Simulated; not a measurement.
# Cu4Sc, PBE: a self-consistent calculation at fixed positions

Program: an electronic-structure code (development build), plane waves with its own PAW datasets. The cell is a known structure type with other elements put in, at an estimated volume. It was generated, and needn't be a real material.

## Input

Lengths are in Å, energies in eV and positions fractional. Keys for the starting density, mixing and convergence are left out.

```yaml
crystal:
  lattice:
    - [0.0, 0.0, 3.66223]
    - [2.958696, -2.958696, 1.831115]
    - [2.958696, 2.958696, -1.831115]
  atoms:
    - { symbol: Cu, position: [0.4, 0.8, 0.6] }
    - { symbol: Cu, position: [0.2, 0.4, 0.8] }
    - { symbol: Cu, position: [0.6, 0.2, 0.4] }
    - { symbol: Cu, position: [0.8, 0.6, 0.2] }
    - { symbol: Sc, position: [0.0, 0.0, 0.0] }
kpoints:
  mp_grid: { grid: [6, 4, 4], shift: [0.0, 0.0, 0.0] }
magnetization:
  spin_polarized: false
scf:
  occupations: { method: gaussian, width: 0.2967 }
  lower_state_search: "off"
hamiltonian:
  pseudopotentials: { kind: paw }
  xc: pbe
basis:
  ecutwfc: 420
```

## Result

- Free energy: -28637.2341 eV per cell, -5727.4468 eV per atom (its zero depends on the PAW datasets)
- Energy extrapolated to zero smearing: -28637.1954 eV per cell
- Valence electrons: 87
- k-points at the start of the run: 52
- Spin: not polarised

Electrons near each atom are the smooth valence density's integral over a sphere (radii in Å: Cu 1.40, Sc 1.40). The spheres may overlap, only waves up to 11 Å⁻¹ are summed, and the values aren't ionic charges.

| Atom | Electrons |
|---|---|
| Cu 1 | 18.76 |
| Cu 2 | 18.76 |
| Cu 3 | 18.76 |
| Cu 4 | 18.76 |
| Sc 5 | 9.97 |

Long-wave Fourier components of the smooth valence density, as the integral over the cell of the density times exp(-iG·r), in electrons:

| h k l | d, Å | Re | Im |
|---|---|---|---|
| 0 0 1 | 4.184 | -8.36 | 0.00 |
| 0 1 0 | 4.184 | -8.36 | 0.00 |
| 1 0 0 | 3.114 | -8.30 | 0.00 |
| 1 0 -1 | 3.114 | -8.30 | 0.00 |
| 1 1 0 | 3.114 | -8.30 | 0.00 |
| 1 1 -1 | 3.114 | -8.30 | 0.00 |
| 0 1 1 | 2.959 | -8.24 | 0.00 |
| 0 1 -1 | 2.959 | -8.24 | 0.00 |
| 1 0 1 | 2.145 | 52.2 | 0.00 |
| 1 0 -2 | 2.145 | -7.44 | 0.00 |
| 1 1 1 | 2.145 | -7.44 | 0.00 |
| 1 1 -2 | 2.145 | 52.2 | 0.00 |
| 1 2 0 | 2.145 | 52.2 | 0.00 |
| 1 2 -1 | 2.145 | -7.44 | 0.00 |

This state isn't known to be the ground state.
